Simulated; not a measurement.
# IrLa2Sb8, PBE: a self-consistent calculation at fixed positions

Program: an electronic-structure code (development build), plane waves with its own PAW datasets. The cell is a known structure type with other elements put in, then strained and with its atoms displaced. It was generated, and needn't be a real material.

## Input

Lengths are in Å, energies in eV and positions fractional. Keys for the starting density, mixing and convergence are left out.

```yaml
crystal:
  lattice:
    - [4.88007, -0.092254, -0.094812]
    - [-0.092254, 4.797905, 0.038937]
    - [-0.248052, 0.101869, 12.551453]
  atoms:
    - { symbol: Ir, position: [0.997181, 0.994814, 0.495646] }
    - { symbol: La, position: [0.998462, 0.017016, 0.810701] }
    - { symbol: La, position: [0.996715, 0.008586, 0.196686] }
    - { symbol: Sb, position: [0.492524, 0.018224, 0.997071] }
    - { symbol: Sb, position: [0.998597, 0.488234, 0.001968] }
    - { symbol: Sb, position: [0.001259, 0.495925, 0.618024] }
    - { symbol: Sb, position: [0.481634, 0.999963, 0.61923] }
    - { symbol: Sb, position: [0.003597, 0.500645, 0.378141] }
    - { symbol: Sb, position: [0.507241, 0.002691, 0.379912] }
    - { symbol: Sb, position: [0.487634, 0.501282, 0.798573] }
    - { symbol: Sb, position: [0.489942, 0.506304, 0.191838] }
kpoints:
  mp_grid: { grid: [4, 4, 2], shift: [0.0, 0.0, 0.0] }
magnetization:
  spin_polarized: false
scf:
  occupations: { method: fermi_dirac }
  lower_state_search: "off"
hamiltonian:
  pseudopotentials: { kind: paw }
  xc: pbe
basis:
  ecutwfc: 420
```

## Result

- Free energy: -76314.9454 eV per cell, -6937.7223 eV per atom (its zero depends on the PAW datasets)
- Energy extrapolated to zero smearing: -76314.8349 eV per cell
- Valence electrons: 159
- k-points at the start of the run: 20
- Spin: not polarised

Electrons near each atom are the smooth valence density's integral over a sphere (radii in Å: Ir 1.40, La 1.40, Sb 1.40). The spheres may overlap, only waves up to 11 Å⁻¹ are summed, and the values aren't ionic charges.

| Atom | Electrons |
|---|---|
| Ir 1 | 15.93 |
| La 2 | 8.23 |
| La 3 | 8.23 |
| Sb 4 | 13.04 |
| Sb 5 | 13.05 |
| Sb 6 | 13.09 |
| Sb 7 | 13.08 |
| Sb 8 | 13.11 |
| Sb 9 | 13.09 |
| Sb 10 | 13.06 |
| Sb 11 | 13.05 |

Long-wave Fourier components of the smooth valence density, as its integral over the cell times exp(-iG·r), in electrons:

| h k l | d, Å | Re | Im |
|---|---|---|---|
| 0 0 1 | 12.543 | -13.0 | -0.56 |
| 0 0 2 | 6.272 | 11.3 | 0.40 |
| 1 0 0 | 4.875 | 4.28 | -2.88 |
| 0 1 0 | 4.795 | 3.91 | -2.82 |
| 1 0 -1 | 4.604 | -17.7 | 0.87 |
| 0 1 1 | 4.502 | -15.5 | -2.70 |
| 1 0 1 | 4.485 | -14.7 | -1.45 |
| 0 1 -1 | 4.456 | -17.0 | -2.24 |
| 0 0 3 | 4.181 | 7.95 | -1.14 |
| 1 0 -2 | 3.923 | 21.7 | -0.61 |
| 0 1 2 | 3.837 | 20.6 | 1.35 |
| 0 1 -2 | 3.782 | 19.9 | -3.93 |
| 1 0 2 | 3.779 | 18.6 | 2.16 |
| 1 -1 0 | 3.485 | -18.2 | 1.37 |

This state isn't known to be the ground state.
